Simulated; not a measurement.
# K2H2F4, B3LYP5: a self-consistent calculation at fixed positions

Program: an electronic-structure code (development build), plane waves with its own PAW datasets. The cell is strained, with displaced atoms. It was generated, and needn't be a real material.

## Input

Lengths are in Å, energies in eV and positions fractional. Keys for the starting density, mixing and convergence are left out.

```yaml
crystal:
  lattice:
    - [-2.803915, 2.894412, 3.68078]
    - [2.744948, -2.649068, 3.427411]
    - [2.841587, 2.68674, -3.476506]
  atoms:
    - { symbol: K, position: [0.984718, 0.994498, 0.974396] }
    - { symbol: K, position: [0.498117, 0.474023, 0.970538] }
    - { symbol: H, position: [0.492351, 0.005489, 0.50728] }
    - { symbol: H, position: [0.991629, 0.516181, 0.505395] }
    - { symbol: F, position: [0.64869, 0.154277, 0.802436] }
    - { symbol: F, position: [0.159811, 0.337416, 0.496522] }
    - { symbol: F, position: [0.397884, 0.883975, 0.239997] }
    - { symbol: F, position: [0.870278, 0.643975, 0.52122] }
kpoints:
  mp_grid: { grid: [2, 3, 3], shift: [0, 0, 0] }
magnetization:
  spin_polarized: false
scf:
  occupations: { method: gaussian, width: 0.0229 }
hamiltonian:
  pseudopotentials: { kind: paw }
  xc: b3lyp5
basis:
  ecutwfc: 420
```

## Result

The hybrid ran on the mesh above. Its free energy and density were then corrected to a 4×4×5 mesh, by adding the change that a BLYP run showed between the two meshes.

- Free energy: -6357.7633 eV per cell, -794.7204 eV per atom (its zero depends on the PAW datasets)
- Valence electrons: 48
- k-points at the start of the run: 10
- Spin: not polarised

Electrons near each atom are the smooth valence density's integral over a sphere (radii in Å: K 1.40, H 0.66, F 0.96). The spheres may overlap, only waves up to 11 Å⁻¹ are summed, and the values aren't ionic charges.

| Atom | Electrons |
|---|---|
| K 1 | 8.35 |
| K 2 | 8.41 |
| H 3 | 0.96 |
| H 4 | 1.05 |
| F 5 | 6.91 |
| F 6 | 6.82 |
| F 7 | 6.85 |
| F 8 | 6.92 |

Long-wave Fourier components of the smooth valence density, as its integral over the cell times exp(-iG·r), in electrons:

| h k l | d, Å | Re | Im |
|---|---|---|---|
| 1 0 0 | 4.541 | -1.17 | 1.09 |
| 1 0 -1 | 4.427 | 0.17 | 0.95 |
| 0 1 0 | 4.351 | 1.19 | -2.32 |
| 0 1 -1 | 4.237 | 0.21 | 0.17 |
| 0 0 1 | 3.973 | 1.20 | 2.52 |
| 1 -1 0 | 3.916 | 2.50 | -0.84 |
| 1 1 -1 | 3.547 | 36.6 | -1.56 |
| 1 -1 -1 | 2.793 | 3.45 | -1.82 |
| 1 -1 1 | 2.785 | 6.50 | 1.90 |
| 2 0 -1 | 2.715 | 1.63 | 0.48 |
| 1 1 0 | 2.697 | -1.38 | 1.62 |
| 1 1 -2 | 2.597 | 1.13 | -2.47 |
| 0 2 -1 | 2.551 | 0.63 | 1.81 |
| 1 0 1 | 2.406 | -14.2 | 3.45 |

This state isn't known to be the ground state.
